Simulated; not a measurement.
# As3Ag3Ge3, r2SCAN: a self-consistent calculation at fixed positions

Program: an electronic-structure code (development build), plane waves with its own PAW datasets. The cell is a known structure type with other elements put in, at an estimated volume. It was generated, and needn't be a real material.

## Input

Lengths are in Å, energies in eV and positions fractional. Keys for the starting density, mixing and convergence are left out.

```yaml
crystal:
  lattice:
    - [6.939197, 0.0, 0.0]
    - [-3.469599, 6.009523, 0.0]
    - [0.0, 0.0, 4.100435]
  atoms:
    - { symbol: As, position: [0.41674, 0.0, 0.0] }
    - { symbol: As, position: [0.58326, 0.58326, 0.0] }
    - { symbol: As, position: [0.0, 0.41674, 0.0] }
    - { symbol: Ag, position: [0.75131, 0.0, 0.5] }
    - { symbol: Ag, position: [0.24869, 0.24869, 0.5] }
    - { symbol: Ag, position: [0.0, 0.75131, 0.5] }
    - { symbol: Ge, position: [0.6667, 0.3333, 0.5] }
    - { symbol: Ge, position: [0.3333, 0.6667, 0.5] }
    - { symbol: Ge, position: [0.0, 0.0, 0.0] }
kpoints:
  mp_grid: { grid: [3, 3, 5], shift: [0.0, 0.0, 0.5] }
magnetization:
  spin_polarized: false
scf:
  occupations: { method: gaussian, width: 0.0281 }
  lower_state_search: "off"
hamiltonian:
  pseudopotentials: { kind: paw }
  xc: r2scan
basis:
  ecutwfc: 500
```

## Result

- Free energy: -50310.2313 eV per cell, -5590.0257 eV per atom (its zero depends on the PAW datasets)
- Energy extrapolated to zero smearing: -50310.2300 eV per cell
- Valence electrons: 144
- k-points at the start of the run: 12
- Spin: not polarised

Electrons near each atom are the smooth valence density's integral over a sphere (radii in Å: As 1.40, Ag 1.40, Ge 1.40). The spheres may overlap, only waves up to 11 Å⁻¹ are summed, and the values aren't ionic charges.

| Atom | Electrons |
|---|---|
| As 1 | 13.76 |
| As 2 | 13.76 |
| As 3 | 13.76 |
| Ag 4 | 18.17 |
| Ag 5 | 18.17 |
| Ag 6 | 18.17 |
| Ge 7 | 12.75 |
| Ge 8 | 12.75 |
| Ge 9 | 12.91 |

Long-wave Fourier components of the smooth valence density, as its integral over the cell times exp(-iG·r), in electrons:

| h k l | d, Å | Re | Im |
|---|---|---|---|
| 1 0 0 | 6.010 | 7.45 | 0.00 |
| 0 1 0 | 6.010 | 7.45 | 0.00 |
| 1 -1 0 | 6.010 | 7.44 | 0.00 |
| 0 0 1 | 4.100 | -20.8 | 0.00 |
| 1 1 0 | 3.470 | 4.15 | 7.07 |
| 2 -1 0 | 3.470 | 4.15 | -7.07 |
| 1 -2 0 | 3.470 | 4.15 | 7.07 |
| 0 1 1 | 3.387 | -1.25 | 0.00 |
| 0 1 -1 | 3.387 | -1.25 | 0.00 |
| 1 0 1 | 3.387 | -1.25 | 0.00 |
| 1 0 -1 | 3.387 | -1.25 | 0.00 |
| 1 -1 1 | 3.387 | -1.24 | 0.00 |
| 1 -1 -1 | 3.387 | -1.24 | 0.00 |
| 2 0 0 | 3.005 | 7.42 | 0.00 |

This state isn't known to be the ground state.
